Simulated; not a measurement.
# BBr4, revPBE: a self-consistent calculation at fixed positions

Program: an electronic-structure code (development build), plane waves with its own PAW datasets. The system is an isolated atom, molecule or cluster in a periodic box.

## Input

Lengths are in Å, energies in eV and positions fractional. Keys for the starting density, mixing and convergence are left out.

```yaml
crystal:
  lattice:
    - [10.072782, 0.0, 0.0]
    - [0.0, 10.184535, 0.0]
    - [0.0, 0.0, 9.98941]
  atoms:
    - { symbol: B, position: [0.471590675, 0.527672205, 0.477290863] }
    - { symbol: Br, position: [0.379906933, 0.651769781, 0.355032259] }
    - { symbol: Br, position: [0.64790633, 0.579940737, 0.539479496] }
    - { symbol: Br, position: [0.475580689, 0.348230219, 0.396466632] }
    - { symbol: Br, position: [0.35209367, 0.504961682, 0.644967741] }
kpoints:
  mp_grid: { grid: [1, 1, 1], shift: [0.0, 0.0, 0.0] }
magnetization:
  spin_polarized: false
scf:
  occupations: { method: fermi_dirac }
  lower_state_search: "off"
hamiltonian:
  pseudopotentials: { kind: paw }
  xc: revpbe
basis:
  ecutwfc: 420
```

## Result

- Free energy: -11309.1424 eV per cell, -2261.8285 eV per atom (its zero depends on the PAW datasets)
- Energy extrapolated to zero smearing: -11309.0065 eV per cell
- Valence electrons: 31
- k-points at the start of the run: 1
- Spin: not polarised

Electrons near each atom are the smooth valence density's integral over a sphere (radii in Å: B 1.15, Br 1.40). The spheres may overlap, only waves up to 11 Å⁻¹ are summed, and the values aren't ionic charges.

| Atom | Electrons |
|---|---|
| B 1 | 3.07 |
| Br 2 | 6.11 |
| Br 3 | 6.13 |
| Br 4 | 6.09 |
| Br 5 | 6.03 |

Long-wave Fourier components of the smooth valence density, as its integral over the cell times exp(-iG·r), in electrons:

| h k l | d, Å | Re | Im |
|---|---|---|---|
| 0 1 0 | 10.184 | -22.3 | 3.78 |
| 1 0 0 | 10.073 | -21.5 | -5.87 |
| 0 0 1 | 9.989 | -22.0 | -2.70 |
| 1 1 0 | 7.162 | 15.6 | 2.90 |
| 1 -1 0 | 7.162 | 14.6 | 4.95 |
| 0 1 1 | 7.132 | 16.1 | -3.21 |
| 0 1 -1 | 7.132 | 15.9 | -1.66 |
| 1 0 1 | 7.093 | 14.2 | 5.59 |
| 1 0 -1 | 7.093 | 16.6 | -1.62 |
| 1 1 1 | 5.820 | -10.3 | -3.75 |
| 1 1 -1 | 5.820 | -10.4 | 2.52 |
| 1 -1 1 | 5.820 | -12.4 | 0.07 |
| 1 -1 -1 | 5.820 | -10.5 | -3.22 |
| 0 2 0 | 5.092 | 6.46 | -5.29 |

This state isn't known to be the ground state.
